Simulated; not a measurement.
# CuTiSn, PBE: a self-consistent calculation at fixed positions

Program: an electronic-structure code (development build), plane waves with its own PAW datasets. The cell is a crystal's, with a point defect. It was generated, and needn't be a real material.

## Input

Lengths are in Å, energies in eV and positions fractional. Keys for the starting density, mixing and convergence are left out.

```yaml
crystal:
  lattice:
    - [7.8e-05, 3.029135, 3.028972]
    - [3.029369, -0.000802, 3.029852]
    - [3.030556, 3.031202, -0.001989]
  atoms:
    - { symbol: Cu, position: [0.759786, 0.718864, 0.791433] }
    - { symbol: Ti, position: [0.514672, 0.506095, 0.489355] }
    - { symbol: Sn, position: [0.001303, 0.947014, 0.037462] }
kpoints:
  mp_grid: { grid: [5, 5, 5], shift: [0.0, 0.0, 0.0] }
magnetization:
  spin_polarized: false
scf:
  occupations: { method: fermi_dirac }
  lower_state_search: "off"
hamiltonian:
  pseudopotentials: { kind: paw }
  xc: pbe
basis:
  ecutwfc: 420
```

## Result

- Free energy: -15149.3239 eV per cell, -5049.7746 eV per atom (its zero depends on the PAW datasets)
- Energy extrapolated to zero smearing: -15149.2787 eV per cell
- Valence electrons: 45
- k-points at the start of the run: 63
- Spin: not polarised

Electrons near each atom are the smooth valence density's integral over a sphere (radii in Å: Cu 1.40, Ti 1.40, Sn 1.40). The spheres may overlap, only waves up to 11 Å⁻¹ are summed, and the values aren't ionic charges.

| Atom | Electrons |
|---|---|
| Cu 1 | 18.93 |
| Ti 2 | 10.82 |
| Sn 3 | 12.50 |

Long-wave Fourier components of the smooth valence density, as its integral over the cell times exp(-iG·r), in electrons:

| h k l | d, Å | Re | Im |
|---|---|---|---|
| 0 0 1 | 3.501 | 4.88 | 12.2 |
| 0 1 0 | 3.499 | -2.41 | 18.6 |
| 1 1 1 | 3.498 | -0.87 | -14.0 |
| 1 0 0 | 3.498 | 2.10 | 16.1 |
| 1 0 1 | 3.031 | 1.40 | 2.49 |
| 1 1 0 | 3.030 | 0.52 | -0.32 |
| 0 1 1 | 3.030 | 0.88 | 1.96 |
| 0 1 -1 | 2.144 | 20.7 | 7.77 |
| 1 1 2 | 2.143 | 21.9 | -5.30 |
| 1 0 -1 | 2.143 | 22.4 | 2.81 |
| 1 -1 0 | 2.142 | 22.2 | -5.22 |
| 1 2 1 | 2.142 | 22.3 | 2.62 |
| 2 1 1 | 2.142 | 22.5 | -2.58 |
| 1 0 2 | 1.828 | -5.99 | -11.0 |

This state isn't known to be the ground state.
